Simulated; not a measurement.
# SbO, r2SCAN: a self-consistent calculation at fixed positions

Program: an electronic-structure code (development build), plane waves with its own PAW datasets. The system is an isolated atom, molecule or cluster in a periodic box.

## Input

Lengths are in Å, energies in eV and positions fractional. Keys for the starting density, mixing and convergence are left out.

```yaml
crystal:
  lattice:
    - [11.866083, 0.0, 0.0]
    - [0.0, 10.14988, 0.0]
    - [0.0, 0.0, 9.34234]
  atoms:
    - { symbol: Sb, position: [0.362123, 0.313918, 0.656154] }
    - { symbol: O, position: [0.231936, 0.196702, 0.692038] }
kpoints:
  mp_grid: { grid: [1, 1, 1], shift: [0.0, 0.0, 0.0] }
magnetization:
  spin_polarized: false
scf:
  occupations: { method: fermi_dirac }
  lower_state_search: "off"
hamiltonian:
  pseudopotentials: { kind: paw }
  xc: r2scan
basis:
  ecutwfc: 500
```

## Result

- Free energy: -7063.4481 eV per cell, -3531.7241 eV per atom (its zero depends on the PAW datasets)
- Energy extrapolated to zero smearing: -7063.3357 eV per cell
- Valence electrons: 21
- k-points at the start of the run: 1
- Spin: not polarised

Electrons near each atom are the smooth valence density's integral over a sphere (radii in Å: Sb 1.40, O 0.95). The spheres may overlap, only waves up to 11 Å⁻¹ are summed, and the values aren't ionic charges.

| Atom | Electrons |
|---|---|
| Sb 1 | 12.96 |
| O 2 | 5.43 |

Long-wave Fourier components of the smooth valence density, as its integral over the cell times exp(-iG·r), in electrons:

| h k l | d, Å | Re | Im |
|---|---|---|---|
| 1 0 0 | 11.866 | -8.37 | -16.9 |
| 0 1 0 | 10.150 | -3.37 | -18.5 |
| 0 0 1 | 9.342 | -9.79 | 17.1 |
| 1 1 0 | 7.713 | -11.3 | 9.25 |
| 1 -1 0 | 7.713 | 18.6 | -5.29 |
| 1 0 1 | 7.340 | 18.4 | 1.24 |
| 1 0 -1 | 7.340 | -9.38 | 14.1 |
| 0 1 1 | 6.874 | 17.3 | 6.24 |
| 0 1 -1 | 6.874 | -13.0 | 11.0 |
| 1 1 1 | 5.948 | -1.99 | -14.8 |
| 1 1 -1 | 5.948 | 11.9 | 4.17 |
| 1 -1 1 | 5.948 | -4.36 | 17.7 |
| 1 -1 -1 | 5.948 | -12.9 | -12.7 |
| 2 0 0 | 5.933 | -7.61 | 11.0 |

This state isn't known to be the ground state.
